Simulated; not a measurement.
# Yb4Ge8Pt4, PBE: a self-consistent calculation at fixed positions

Program: an electronic-structure code (development build), plane waves with its own PAW datasets. The cell is a known structure type with other elements put in, at an estimated volume. It was generated, and needn't be a real material.

## Input

Lengths are in Å, energies in eV and positions fractional. Keys for the starting density, mixing and convergence are left out.

```yaml
crystal:
  lattice:
    - [0.0, 0.0, 8.592259]
    - [4.229095, 0.0, 0.0]
    - [2.114547, 8.068797, -4.296129]
  atoms:
    - { symbol: Yb, position: [0.711, 0.789, 0.422] }
    - { symbol: Yb, position: [0.289, 0.211, 0.578] }
    - { symbol: Ge, position: [0.577, 0.423, 0.154] }
    - { symbol: Ge, position: [0.423, 0.577, 0.846] }
    - { symbol: Yb, position: [0.29, 0.0, 0.0] }
    - { symbol: Yb, position: [0.71, 0.0, 0.0] }
    - { symbol: Ge, position: [0.651, 0.201, 0.598] }
    - { symbol: Ge, position: [0.053, 0.799, 0.402] }
    - { symbol: Ge, position: [0.349, 0.799, 0.402] }
    - { symbol: Ge, position: [0.947, 0.201, 0.598] }
    - { symbol: Pt, position: [0.378, 0.36, 0.28] }
    - { symbol: Pt, position: [0.098, 0.64, 0.72] }
    - { symbol: Pt, position: [0.622, 0.64, 0.72] }
    - { symbol: Pt, position: [0.902, 0.36, 0.28] }
    - { symbol: Ge, position: [0.078, 0.422, 0.156] }
    - { symbol: Ge, position: [0.922, 0.578, 0.844] }
kpoints:
  mp_grid: { grid: [3, 5, 3], shift: [0.0, 0.5, 0.5] }
magnetization:
  spin_polarized: false
scf:
  occupations: { method: cold, width: 0.0438 }
  lower_state_search: "off"
hamiltonian:
  pseudopotentials: { kind: paw }
  xc: pbe
basis:
  ecutwfc: 420
```

## Result

- Free energy: -139642.3072 eV per cell, -8727.6442 eV per atom (its zero depends on the PAW datasets)
- Energy extrapolated to zero smearing: -139642.3073 eV per cell
- Valence electrons: 280
- k-points at the start of the run: 16
- Spin: not polarised

Electrons near each atom are the smooth valence density's integral over a sphere (radii in Å: Yb 1.40, Ge 1.40, Pt 1.40). The spheres may overlap, only waves up to 11 Å⁻¹ are summed, and the values aren't ionic charges.

| Atom | Electrons |
|---|---|
| Yb 1 | 22.19 |
| Yb 2 | 22.19 |
| Ge 3 | 13.34 |
| Ge 4 | 13.34 |
| Yb 5 | 22.05 |
| Yb 6 | 22.05 |
| Ge 7 | 13.30 |
| Ge 8 | 13.30 |
| Ge 9 | 13.30 |
| Ge 10 | 13.30 |
| Pt 11 | 17.37 |
| Pt 12 | 17.37 |
| Pt 13 | 17.37 |
| Pt 14 | 17.37 |
| Ge 15 | 13.43 |
| Ge 16 | 13.43 |

Long-wave Fourier components of the smooth valence density, as its integral over the cell times exp(-iG·r), in electrons:

| h k l | d, Å | Re | Im |
|---|---|---|---|
| 0 0 1 | 8.069 | -20.6 | 0.00 |
| 1 0 0 | 7.584 | -9.44 | 0.00 |
| 1 0 -1 | 7.584 | -9.44 | 0.00 |
| 1 0 1 | 4.559 | -9.66 | 0.00 |
| 1 0 -2 | 4.559 | -9.66 | 0.00 |
| 2 0 -1 | 4.296 | -17.5 | 0.00 |
| 0 1 1 | 4.091 | -13.3 | 0.00 |
| 0 1 0 | 4.091 | -13.3 | 0.00 |
| 0 0 2 | 4.034 | 7.51 | 0.00 |
| 1 -1 -1 | 3.794 | -24.3 | 0.00 |
| 1 1 0 | 3.794 | -24.3 | 0.00 |
| 2 0 0 | 3.792 | -21.0 | 0.00 |
| 2 0 -2 | 3.792 | -21.0 | 0.00 |
| 1 1 1 | 3.434 | 3.06 | 0.00 |

This state isn't known to be the ground state.
